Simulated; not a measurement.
# Ni10Eu2, PBE: a self-consistent calculation at fixed positions

Program: an electronic-structure code (development build), plane waves with its own PAW datasets. The cell matches entry 1525166 of the Crystallography Open Database, at 0.968 times its volume per atom.

## Input

Lengths are in Å, energies in eV and positions fractional. Keys for the starting density, mixing and convergence are left out.

```yaml
crystal:
  lattice:
    - [2.43311084, 4.21426666, 0.0]
    - [7.29933252, -4.21426666, 0.0]
    - [0.0, 0.0, 3.888032]
  atoms:
    - { symbol: Ni, position: [0.0, 0.3333, 0.0] }
    - { symbol: Ni, position: [0.5, 0.8333, 0.0] }
    - { symbol: Ni, position: [0.49995, 0.16665, 0.0] }
    - { symbol: Ni, position: [0.99995, 0.66665, 0.0] }
    - { symbol: Eu, position: [0.0, 0.0, 0.0] }
    - { symbol: Eu, position: [0.5, 0.5, 0.0] }
    - { symbol: Ni, position: [0.25, 0.25, 0.5] }
    - { symbol: Ni, position: [0.75, 0.75, 0.5] }
    - { symbol: Ni, position: [0.0, 0.5, 0.5] }
    - { symbol: Ni, position: [0.5, 0.0, 0.5] }
    - { symbol: Ni, position: [0.25, 0.75, 0.5] }
    - { symbol: Ni, position: [0.75, 0.25, 0.5] }
kpoints:
  mp_grid: { grid: [4, 2, 5], shift: [0.0, 0.0, 0.0] }
magnetization:
  spin_polarized: true
scf:
  occupations: { method: fermi_dirac }
hamiltonian:
  pseudopotentials: { kind: paw }
  xc: pbe
basis:
  ecutwfc: 420
```

## Result

- Free energy: -75932.3281 eV per cell, -6327.6940 eV per atom (its zero depends on the PAW datasets)
- Energy extrapolated to zero smearing: -75931.9872 eV per cell
- Valence electrons: 214
- k-points at the start of the run: 18
- Spin: collinear

Electrons near each atom are the smooth valence density's integral over a sphere (radii in Å: Ni 1.38, Eu 1.40). The spheres may overlap, only waves up to 11 Å⁻¹ are summed, and the values aren't ionic charges. The spin moments are the program's own, from other spheres that don't overlap.

| Atom | Electrons | Spin moment, μB |
|---|---|---|
| Ni 1 | 17.97 | -0.42 |
| Ni 2 | 17.97 | -0.42 |
| Ni 3 | 17.97 | -0.42 |
| Ni 4 | 17.97 | -0.42 |
| Eu 5 | 14.93 | 6.44 |
| Eu 6 | 14.93 | 6.44 |
| Ni 7 | 17.97 | -0.45 |
| Ni 8 | 17.97 | -0.45 |
| Ni 9 | 17.97 | -0.45 |
| Ni 10 | 17.97 | -0.45 |
| Ni 11 | 17.98 | -0.45 |
| Ni 12 | 17.98 | -0.45 |

Long-wave Fourier components of the smooth valence density, as its integral over the cell times exp(-iG·r), in electrons:

| h k l | d, Å | Re | Im |
|---|---|---|---|
| 0 2 0 | 4.214 | -37.2 | -0.01 |
| 1 1 0 | 4.214 | -37.2 | -0.01 |
| 1 -1 0 | 4.214 | -37.2 | 0.00 |
| 0 0 1 | 3.888 | -6.52 | 0.00 |
| 0 2 1 | 2.858 | 18.5 | -0.01 |
| 0 2 -1 | 2.858 | 18.5 | -0.01 |
| 1 1 1 | 2.858 | 18.5 | -0.01 |
| 1 1 -1 | 2.858 | 18.5 | -0.01 |
| 1 -1 1 | 2.858 | 18.5 | 0.00 |
| 1 -1 -1 | 2.858 | 18.5 | 0.00 |
| 1 3 0 | 2.433 | 39.5 | 0.03 |
| 1 -3 0 | 2.433 | 39.5 | -0.02 |
| 2 0 0 | 2.433 | 39.5 | 0.02 |
| 0 4 0 | 2.107 | 56.3 | -0.01 |

This state isn't known to be the ground state.
